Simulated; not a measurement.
# Mn2Ti2O6, PBE +U: a self-consistent calculation at fixed positions

Program: an electronic-structure code (development build), plane waves with its own PAW datasets. The cell matches entry 9007673 of the Crystallography Open Database, at 0.999 times its volume per atom.

## Input

Lengths are in Å, energies in eV and positions fractional. Keys for the starting density, mixing and convergence are left out.

```yaml
crystal:
  lattice:
    - [2.56822682, 1.48276493, 4.75864094]
    - [-2.56822682, 1.48276493, 4.75864094]
    - [0.0, -2.96552986, 4.75864094]
  atoms:
    - { symbol: Mn, position: [0.36002, 0.36002, 0.36002], spin: 4.5 }
    - { symbol: Mn, position: [0.63998, 0.63998, 0.63998], spin: -4.5 }
    - { symbol: Ti, position: [0.14758, 0.14758, 0.14758], spin: 1.0 }
    - { symbol: Ti, position: [0.85242, 0.85242, 0.85242], spin: -1.0 }
    - { symbol: O, position: [0.56283, 0.95603, 0.21293] }
    - { symbol: O, position: [0.21293, 0.56283, 0.95603] }
    - { symbol: O, position: [0.95603, 0.21293, 0.56283] }
    - { symbol: O, position: [0.43717, 0.04397, 0.78707] }
    - { symbol: O, position: [0.78707, 0.43717, 0.04397] }
    - { symbol: O, position: [0.04397, 0.78707, 0.43717] }
kpoints:
  mp_grid: { grid: [4, 4, 4], shift: [0.5, 0.5, 0.5] }
magnetization:
  spin_polarized: true
scf:
  occupations: { method: cold, width: 0.1516 }
hamiltonian:
  pseudopotentials: { kind: paw }
  xc: pbe
  hubbard:
    projectors: all-electron-ortho-atomic
    sites: [{ species: Mn, l: d, u_eff: 6.71 }]
basis:
  ecutwfc: 420
```

## Result

- Free energy: -16208.5741 eV per cell, -1620.8574 eV per atom (its zero depends on the PAW datasets)
- Energy extrapolated to zero smearing: -16208.5741 eV per cell
- Valence electrons: 90
- k-points at the start of the run: 12
- Spin: collinear
- Total spin moment of the cell: about 0.0 μB

Electrons near each atom are the smooth valence density's integral over a sphere (radii in Å: Mn 1.40, Ti 1.40, O 0.95). The spheres may overlap, only waves up to 11 Å⁻¹ are summed, and the values aren't ionic charges. The spin moments are the program's own, from other spheres that don't overlap.

| Atom | Electrons | Spin moment, μB |
|---|---|---|
| Mn 1 | 14.12 | 4.20 |
| Mn 2 | 14.12 | -4.20 |
| Ti 3 | 12.05 | -0.01 |
| Ti 4 | 12.05 | 0.01 |
| O 5 | 5.76 | 0.00 |
| O 6 | 5.76 | 0.00 |
| O 7 | 5.76 | 0.00 |
| O 8 | 5.76 | 0.00 |
| O 9 | 5.76 | 0.00 |
| O 10 | 5.76 | 0.00 |

Long-wave Fourier components of the smooth valence density, as its integral over the cell times exp(-iG·r), in electrons:

| h k l | d, Å | Re | Im |
|---|---|---|---|
| 1 1 1 | 4.759 | 0.68 | 0.00 |
| 0 0 1 | 4.247 | -1.83 | 0.00 |
| 0 1 0 | 4.247 | -1.83 | 0.00 |
| 1 0 0 | 4.247 | -1.83 | 0.00 |
| 0 1 1 | 3.775 | -12.5 | 0.00 |
| 1 0 1 | 3.775 | -12.5 | 0.00 |
| 1 1 0 | 3.775 | -12.5 | 0.00 |
| 1 1 2 | 2.784 | -27.3 | 0.00 |
| 1 2 1 | 2.784 | -27.3 | 0.00 |
| 2 1 1 | 2.784 | -27.3 | 0.00 |
| 0 1 -1 | 2.568 | 19.9 | 0.00 |
| 1 0 -1 | 2.568 | 19.9 | 0.00 |
| 1 -1 0 | 2.568 | 19.9 | 0.00 |
| 1 2 2 | 2.403 | 3.16 | 0.00 |

This state isn't known to be the ground state.
